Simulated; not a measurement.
# Cu2O4K2, a composed functional: a self-consistent calculation at fixed positions

Program: an electronic-structure code (development build), plane waves with its own PAW datasets. The cell is a known structure type with other elements put in, at an estimated volume. It was generated, and needn't be a real material.

## Input

Lengths are in Å, energies in eV and positions fractional. Keys for the starting density, mixing and convergence are left out.

```yaml
crystal:
  lattice:
    - [5.054465, 0.0, 0.0]
    - [2.527232, -5.901717, 0.0]
    - [0.0, 0.0, -5.257805]
  atoms:
    - { symbol: Cu, position: [0.0, 0.0, 0.75] }
    - { symbol: Cu, position: [0.0, 0.0, 0.25] }
    - { symbol: O, position: [0.103, 0.794, 0.0] }
    - { symbol: O, position: [0.897, 0.206, 0.5] }
    - { symbol: O, position: [0.897, 0.206, 0.0] }
    - { symbol: O, position: [0.103, 0.794, 0.5] }
    - { symbol: K, position: [0.319, 0.362, 0.75] }
    - { symbol: K, position: [0.681, 0.638, 0.25] }
kpoints:
  mp_grid: { grid: [3, 2, 2], shift: [0, 0, 0] }
magnetization:
  spin_polarized: false
scf:
  occupations: { method: cold, width: 0.0858 }
hamiltonian:
  pseudopotentials: { kind: paw }
  xc:
    exchange: pbe
    correlation: pbe
    exx: { coeff: 0.454, omega: 0.232 }
basis:
  ecutwfc: 420
```

## Result

The hybrid ran on the mesh above. Its free energy and density were then corrected to a 4×3×4 mesh, by adding the change that a PBE run showed between the two meshes.

- Free energy: -18590.9170 eV per cell, -2323.8646 eV per atom (its zero depends on the PAW datasets)
- Valence electrons: 80
- k-points at the start of the run: 8
- Spin: not polarised

Electrons near each atom are the smooth valence density's integral over a sphere (radii in Å: Cu 1.40, O 0.95, K 1.40). The spheres may overlap, only waves up to 11 Å⁻¹ are summed, and the values aren't ionic charges.

| Atom | Electrons |
|---|---|
| Cu 1 | 20.32 |
| Cu 2 | 20.32 |
| O 3 | 5.74 |
| O 4 | 5.74 |
| O 5 | 5.74 |
| O 6 | 5.74 |
| K 7 | 7.81 |
| K 8 | 7.81 |

Long-wave Fourier components of the smooth valence density, as its integral over the cell times exp(-iG·r), in electrons:

| h k l | d, Å | Re | Im |
|---|---|---|---|
| 0 1 0 | 5.902 | 31.3 | 0.00 |
| 1 1 0 | 4.646 | 45.1 | 0.00 |
| 1 0 0 | 4.646 | 45.1 | 0.00 |
| 0 1 1 | 3.926 | 9.45 | 0.00 |
| 0 1 -1 | 3.926 | -9.45 | 0.00 |
| 1 1 1 | 3.482 | -10.4 | 0.00 |
| 1 1 -1 | 3.482 | 10.4 | 0.00 |
| 1 0 1 | 3.482 | 10.4 | 0.00 |
| 1 0 -1 | 3.482 | -10.4 | 0.00 |
| 1 2 0 | 3.105 | 32.3 | 0.00 |
| 1 -1 0 | 3.105 | 32.3 | 0.00 |
| 0 2 0 | 2.951 | 11.3 | 0.00 |
| 1 2 1 | 2.673 | 2.41 | 0.00 |
| 1 2 -1 | 2.673 | -2.41 | 0.00 |

This state isn't known to be the ground state.
